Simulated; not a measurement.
# SnBi2Cl6, PBE: a self-consistent calculation at fixed positions

Program: an electronic-structure code (development build), plane waves with its own PAW datasets. The cell is a known structure type with other elements put in, at an estimated volume. It was generated, and needn't be a real material.

## Input

Lengths are in Å, energies in eV and positions fractional. Keys for the starting density, mixing and convergence are left out.

```yaml
crystal:
  lattice:
    - [0.0, 5.067999, 5.067999]
    - [5.067999, 0.0, 5.067999]
    - [5.067999, 5.067999, 0.0]
  atoms:
    - { symbol: Sn, position: [0.0, 0.0, 0.0] }
    - { symbol: Bi, position: [0.25, 0.25, 0.25] }
    - { symbol: Bi, position: [0.75, 0.75, 0.75] }
    - { symbol: Cl, position: [0.76, 0.24, 0.24] }
    - { symbol: Cl, position: [0.24, 0.76, 0.24] }
    - { symbol: Cl, position: [0.24, 0.76, 0.76] }
    - { symbol: Cl, position: [0.76, 0.24, 0.76] }
    - { symbol: Cl, position: [0.24, 0.24, 0.76] }
    - { symbol: Cl, position: [0.76, 0.76, 0.24] }
kpoints:
  mp_grid: { grid: [3, 3, 3], shift: [0.0, 0.0, 0.0] }
magnetization:
  spin_polarized: false
scf:
  occupations: { method: fermi_dirac }
  lower_state_search: "off"
hamiltonian:
  pseudopotentials: { kind: paw }
  xc: pbe
basis:
  ecutwfc: 420
```

## Result

- Free energy: -37297.2495 eV per cell, -4144.1388 eV per atom (its zero depends on the PAW datasets)
- Energy extrapolated to zero smearing: -37297.0989 eV per cell
- Valence electrons: 86
- k-points at the start of the run: 4
- Spin: not polarised

Electrons near each atom are the smooth valence density's integral over a sphere (radii in Å: Sn 1.40, Bi 1.40, Cl 1.28). The spheres may overlap, only waves up to 11 Å⁻¹ are summed, and the values aren't ionic charges.

| Atom | Electrons |
|---|---|
| Sn 1 | 12.33 |
| Bi 2 | 12.51 |
| Bi 3 | 12.51 |
| Cl 4 | 6.18 |
| Cl 5 | 6.18 |
| Cl 6 | 6.18 |
| Cl 7 | 6.18 |
| Cl 8 | 6.18 |
| Cl 9 | 6.18 |

Long-wave Fourier components of the smooth valence density, as its integral over the cell times exp(-iG·r), in electrons:

| h k l | d, Å | Re | Im |
|---|---|---|---|
| 1 1 1 | 5.852 | 13.8 | 0.00 |
| 0 0 1 | 5.852 | 13.8 | 0.00 |
| 0 1 0 | 5.852 | 13.8 | 0.00 |
| 1 0 0 | 5.852 | 13.8 | 0.00 |
| 0 1 1 | 5.068 | -0.85 | 0.00 |
| 1 0 1 | 5.068 | -0.85 | 0.00 |
| 1 1 0 | 5.068 | -0.85 | 0.00 |
| 1 1 2 | 3.584 | 19.0 | 0.00 |
| 1 -1 0 | 3.584 | 19.0 | 0.00 |
| 0 1 -1 | 3.584 | 19.0 | 0.00 |
| 1 0 -1 | 3.584 | 19.0 | 0.00 |
| 1 2 1 | 3.584 | 19.0 | 0.00 |
| 2 1 1 | 3.584 | 19.0 | 0.00 |
| 1 -1 1 | 3.056 | 7.69 | 0.00 |

This state isn't known to be the ground state.
